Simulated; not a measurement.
# K2Sn2Sb, PBE: a self-consistent calculation at fixed positions

Program: an electronic-structure code (development build), plane waves with its own PAW datasets. The cell is a crystal's, with a point defect. It was generated, and needn't be a real material.

## Input

Lengths are in Å, energies in eV and positions fractional. Keys for the starting density, mixing and convergence are left out.

```yaml
crystal:
  lattice:
    - [2.135364, 3.77741, -0.037292]
    - [-2.233947, 3.834328, 0.053652]
    - [-0.274734, 0.028533, 12.890701]
  atoms:
    - { symbol: K, position: [0.361029, 0.306791, 0.702413] }
    - { symbol: K, position: [0.654539, 0.681472, 0.197763] }
    - { symbol: Sn, position: [0.972714, 0.015334, 0.001927] }
    - { symbol: Sn, position: [0.020067, 0.994427, 0.506001] }
    - { symbol: Sb, position: [0.690549, 0.658619, 0.889197] }
kpoints:
  mp_grid: { grid: [5, 5, 2], shift: [0.0, 0.5, 0.0] }
magnetization:
  spin_polarized: false
scf:
  occupations: { method: fermi_dirac }
  lower_state_search: "off"
hamiltonian:
  pseudopotentials: { kind: paw }
  xc: pbe
basis:
  ecutwfc: 420
```

## Result

- Free energy: -21608.5071 eV per cell, -4321.7014 eV per atom (its zero depends on the PAW datasets)
- Energy extrapolated to zero smearing: -21608.4615 eV per cell
- Valence electrons: 61
- k-points at the start of the run: 26
- Spin: not polarised

Electrons near each atom are the smooth valence density's integral over a sphere (radii in Å: K 1.40, Sn 1.40, Sb 1.40). The spheres may overlap, only waves up to 11 Å⁻¹ are summed, and the values aren't ionic charges.

| Atom | Electrons |
|---|---|
| K 1 | 7.85 |
| K 2 | 7.81 |
| Sn 3 | 12.23 |
| Sn 4 | 11.99 |
| Sb 5 | 13.14 |

Long-wave Fourier components of the smooth valence density, as its integral over the cell times exp(-iG·r), in electrons:

| h k l | d, Å | Re | Im |
|---|---|---|---|
| 0 0 1 | 12.882 | 11.3 | 9.76 |
| 0 0 2 | 6.441 | 14.5 | 2.84 |
| 0 0 3 | 4.294 | -5.76 | 9.92 |
| 0 1 0 | 3.829 | 9.07 | 8.23 |
| 1 1 0 | 3.805 | 7.17 | -8.73 |
| 1 0 0 | 3.745 | 8.03 | 10.6 |
| 0 1 1 | 3.710 | 0.34 | 5.78 |
| 1 1 1 | 3.653 | -8.83 | -11.6 |
| 1 1 -1 | 3.646 | -0.40 | -4.41 |
| 0 1 -1 | 3.633 | -9.05 | 11.8 |
| 1 0 -1 | 3.630 | -5.59 | 15.7 |
| 1 0 1 | 3.563 | 0.01 | 10.2 |
| 0 1 2 | 3.349 | 12.3 | -2.47 |
| 1 0 -2 | 3.287 | 30.3 | 2.40 |

This state isn't known to be the ground state.
